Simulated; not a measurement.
# C4As2, PBE: a self-consistent calculation at fixed positions

Program: an electronic-structure code (development build), plane waves with its own PAW datasets. The cell is a known structure type with other elements put in, at an estimated volume. It was generated, and needn't be a real material.

## Input

Lengths are in Å, energies in eV and positions fractional. Keys for the starting density, mixing and convergence are left out.

```yaml
crystal:
  lattice:
    - [3.314924, 0.0, 0.0]
    - [0.0, 3.314924, 0.0]
    - [0.0, 0.0, 5.853877]
  atoms:
    - { symbol: C, position: [0.0, 0.0, 0.0] }
    - { symbol: C, position: [0.5, 0.5, 0.0] }
    - { symbol: C, position: [0.5, 0.0, 0.675] }
    - { symbol: C, position: [0.0, 0.5, 0.325] }
    - { symbol: As, position: [0.5, 0.0, 0.275] }
    - { symbol: As, position: [0.0, 0.5, 0.725] }
kpoints:
  mp_grid: { grid: [5, 5, 3], shift: [0.5, 0.5, 0.5] }
magnetization:
  spin_polarized: false
scf:
  occupations: { method: fermi_dirac, width: 0.0164 }
  lower_state_search: "off"
hamiltonian:
  pseudopotentials: { kind: paw }
  xc: pbe
basis:
  ecutwfc: 420
```

## Result

- Free energy: -10698.3750 eV per cell, -1783.0625 eV per atom (its zero depends on the PAW datasets)
- Energy extrapolated to zero smearing: -10698.3711 eV per cell
- Valence electrons: 46
- k-points at the start of the run: 12
- Spin: not polarised

Electrons near each atom are the smooth valence density's integral over a sphere (radii in Å: C 1.06, As 1.40). The spheres may overlap, only waves up to 11 Å⁻¹ are summed, and the values aren't ionic charges.

| Atom | Electrons |
|---|---|
| C 1 | 3.37 |
| C 2 | 3.37 |
| C 3 | 3.39 |
| C 4 | 3.39 |
| As 5 | 14.12 |
| As 6 | 14.12 |

Long-wave Fourier components of the smooth valence density, as its integral over the cell times exp(-iG·r), in electrons:

| h k l | d, Å | Re | Im |
|---|---|---|---|
| 0 0 1 | 5.854 | -0.45 | 0.00 |
| 0 0 2 | 2.927 | -16.8 | 0.00 |
| 0 1 1 | 2.885 | 0.00 | -15.3 |
| 0 1 -1 | 2.885 | 0.00 | 15.3 |
| 1 0 1 | 2.885 | 0.00 | 15.3 |
| 1 0 -1 | 2.885 | 0.00 | -15.3 |
| 1 1 0 | 2.344 | -16.6 | 0.00 |
| 1 -1 0 | 2.344 | -16.6 | 0.00 |
| 0 1 2 | 2.194 | 0.00 | 2.54 |
| 0 1 -2 | 2.194 | 0.00 | -2.54 |
| 1 0 2 | 2.194 | 0.00 | -2.54 |
| 1 0 -2 | 2.194 | 0.00 | 2.54 |
| 1 1 1 | 2.176 | 6.34 | 0.00 |
| 1 1 -1 | 2.176 | 6.34 | 0.00 |

This state isn't known to be the ground state.
